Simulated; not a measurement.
# ReBr6K2, r2SCAN: a self-consistent calculation at fixed positions

Program: an electronic-structure code (development build), plane waves with its own PAW datasets. The cell is strained, with displaced atoms. It was generated, and needn't be a real material.

## Input

Lengths are in Å, energies in eV and positions fractional. Keys for the starting density, mixing and convergence are left out.

```yaml
crystal:
  lattice:
    - [0.025344, 5.191508, 5.225762]
    - [5.22964, 0.015691, 5.235415]
    - [5.211589, 5.18311, 0.033742]
  atoms:
    - { symbol: Re, position: [0.962083, 0.02146, 0.974871] }
    - { symbol: Br, position: [0.77676, 0.238087, 0.231114] }
    - { symbol: Br, position: [0.231866, 0.735233, 0.233053] }
    - { symbol: Br, position: [0.231092, 0.818568, 0.678164] }
    - { symbol: Br, position: [0.7211, 0.18716, 0.796515] }
    - { symbol: Br, position: [0.203667, 0.247684, 0.773117] }
    - { symbol: Br, position: [0.728619, 0.771542, 0.258962] }
    - { symbol: K, position: [0.2285, 0.314346, 0.246069] }
    - { symbol: K, position: [0.755054, 0.718152, 0.737798] }
kpoints:
  mp_grid: { grid: [3, 3, 3], shift: [0.5, 0.0, 0.0] }
magnetization:
  spin_polarized: false
scf:
  occupations: { method: fermi_dirac }
  lower_state_search: "off"
hamiltonian:
  pseudopotentials: { kind: paw }
  xc: r2scan
basis:
  ecutwfc: 500
```

## Result

- Free energy: -30731.3592 eV per cell, -3414.5955 eV per atom (its zero depends on the PAW datasets)
- Energy extrapolated to zero smearing: -30731.2055 eV per cell
- Valence electrons: 75
- k-points at the start of the run: 14
- Spin: not polarised

Electrons near each atom are the smooth valence density's integral over a sphere (radii in Å: Re 1.40, Br 1.40, K 1.40). The spheres may overlap, only waves up to 11 Å⁻¹ are summed, and the values aren't ionic charges.

| Atom | Electrons |
|---|---|
| Re 1 | 13.67 |
| Br 2 | 6.14 |
| Br 3 | 6.10 |
| Br 4 | 6.10 |
| Br 5 | 6.35 |
| Br 6 | 6.17 |
| Br 7 | 6.14 |
| K 8 | 7.80 |
| K 9 | 7.79 |

Long-wave Fourier components of the smooth valence density, as the integral over the cell of the density times exp(-iG·r), in electrons:

| h k l | d, Å | Re | Im |
|---|---|---|---|
| 1 1 1 | 6.034 | 16.6 | 3.22 |
| 0 1 0 | 6.009 | 13.3 | -1.20 |
| 1 0 0 | 5.995 | 15.6 | 2.96 |
| 0 0 1 | 5.982 | 12.9 | 0.99 |
| 1 1 0 | 5.213 | 7.66 | 2.17 |
| 0 1 1 | 5.208 | 8.84 | -0.25 |
| 1 0 1 | 5.179 | 6.83 | 6.38 |
| 1 2 1 | 3.700 | 10.9 | 5.02 |
| 2 1 1 | 3.683 | 13.3 | 0.39 |
| 1 1 2 | 3.675 | 13.3 | -0.11 |
| 1 -1 0 | 3.670 | 12.4 | 6.97 |
| 1 0 -1 | 3.669 | 13.8 | 2.55 |
| 0 1 -1 | 3.666 | 12.1 | -10.4 |
| 2 2 1 | 3.153 | 1.25 | 2.32 |

This state isn't known to be the ground state.
